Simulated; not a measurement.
# Th2Ti4O12, PBE +U: a self-consistent calculation at fixed positions

Program: an electronic-structure code (development build), plane waves with its own PAW datasets. The cell matches entry 9006639 of the Crystallography Open Database, at 1.018 times its volume per atom.

## Input

Lengths are in Å, energies in eV and positions fractional. Keys for the starting density, mixing and convergence are left out.

```yaml
crystal:
  lattice:
    - [9.87384506, 0.0, 0.0]
    - [0.0, 3.84611116, 0.0]
    - [3.41017899, 0.0, -6.19795561]
  atoms:
    - { symbol: Th, position: [0.0, 0.0, 0.0] }
    - { symbol: Th, position: [0.5, 0.5, 0.0] }
    - { symbol: Ti, position: [0.3236, 0.5, 0.6052] }
    - { symbol: Ti, position: [0.8236, 0.0, 0.6052] }
    - { symbol: Ti, position: [0.1764, 0.0, 0.3948] }
    - { symbol: Ti, position: [0.6764, 0.5, 0.3948] }
    - { symbol: O, position: [0.48, 0.5, 0.685] }
    - { symbol: O, position: [0.98, 0.0, 0.685] }
    - { symbol: O, position: [0.02, 0.0, 0.315] }
    - { symbol: O, position: [0.52, 0.5, 0.315] }
    - { symbol: O, position: [0.16, 0.5, 0.885] }
    - { symbol: O, position: [0.66, 0.0, 0.885] }
    - { symbol: O, position: [0.34, 0.0, 0.115] }
    - { symbol: O, position: [0.84, 0.5, 0.115] }
    - { symbol: O, position: [0.283, 0.0, 0.59] }
    - { symbol: O, position: [0.783, 0.5, 0.59] }
    - { symbol: O, position: [0.217, 0.5, 0.41] }
    - { symbol: O, position: [0.717, 0.0, 0.41] }
kpoints:
  mp_grid: { grid: [2, 5, 3], shift: [0.5, 0.5, 0.5] }
magnetization:
  spin_polarized: true
scf:
  occupations: { method: fermi_dirac }
hamiltonian:
  pseudopotentials: { kind: paw }
  xc: pbe
  hubbard:
    projectors: all-electron-ortho-atomic
    sites: [{ species: Ti, l: d, u: 2.93, j: 0.63 }]
total_charge: 1
basis:
  ecutwfc: 420
```

## Result

- Free energy: -43305.9013 eV per cell, -2405.8834 eV per atom (its zero depends on the PAW datasets)
- Energy extrapolated to zero smearing: -43305.7677 eV per cell
- Valence electrons: 143
- k-points at the start of the run: 9
- Spin: collinear, with every site's spin moment under 0.01 μB

Electrons near each atom are the smooth valence density's integral over a sphere (radii in Å: Th 1.40, Ti 1.40, O 0.95). The spheres may overlap, only waves up to 11 Å⁻¹ are summed, and the values aren't ionic charges.

| Atom | Electrons |
|---|---|
| Th 1 | 8.55 |
| Th 2 | 8.55 |
| Ti 3 | 11.88 |
| Ti 4 | 11.88 |
| Ti 5 | 11.88 |
| Ti 6 | 11.88 |
| O 7 | 5.74 |
| O 8 | 5.74 |
| O 9 | 5.74 |
| O 10 | 5.74 |
| O 11 | 5.73 |
| O 12 | 5.73 |
| O 13 | 5.73 |
| O 14 | 5.73 |
| O 15 | 5.72 |
| O 16 | 5.72 |
| O 17 | 5.72 |
| O 18 | 5.72 |

Long-wave Fourier components of the smooth valence density, as its integral over the cell times exp(-iG·r), in electrons:

| h k l | d, Å | Re | Im |
|---|---|---|---|
| 0 0 1 | 6.198 | -25.8 | 0.00 |
| 2 0 1 | 4.794 | 18.8 | 0.00 |
| 2 0 0 | 4.325 | -16.0 | 0.00 |
| 1 1 0 | 3.514 | 29.1 | 0.00 |
| 1 -1 0 | 3.514 | 29.1 | 0.00 |
| 2 0 2 | 3.417 | 35.7 | 0.00 |
| 1 1 1 | 3.352 | -33.2 | 0.00 |
| 1 -1 1 | 3.352 | -33.2 | 0.00 |
| 0 0 2 | 3.099 | 12.8 | 0.00 |
| 2 0 -1 | 2.943 | 32.9 | 0.00 |
| 1 1 -1 | 2.829 | 4.04 | 0.00 |
| 1 -1 -1 | 2.829 | 4.04 | 0.00 |
| 1 1 2 | 2.590 | -9.81 | 0.00 |
| 1 -1 2 | 2.590 | -9.81 | 0.00 |

This state isn't known to be the ground state.
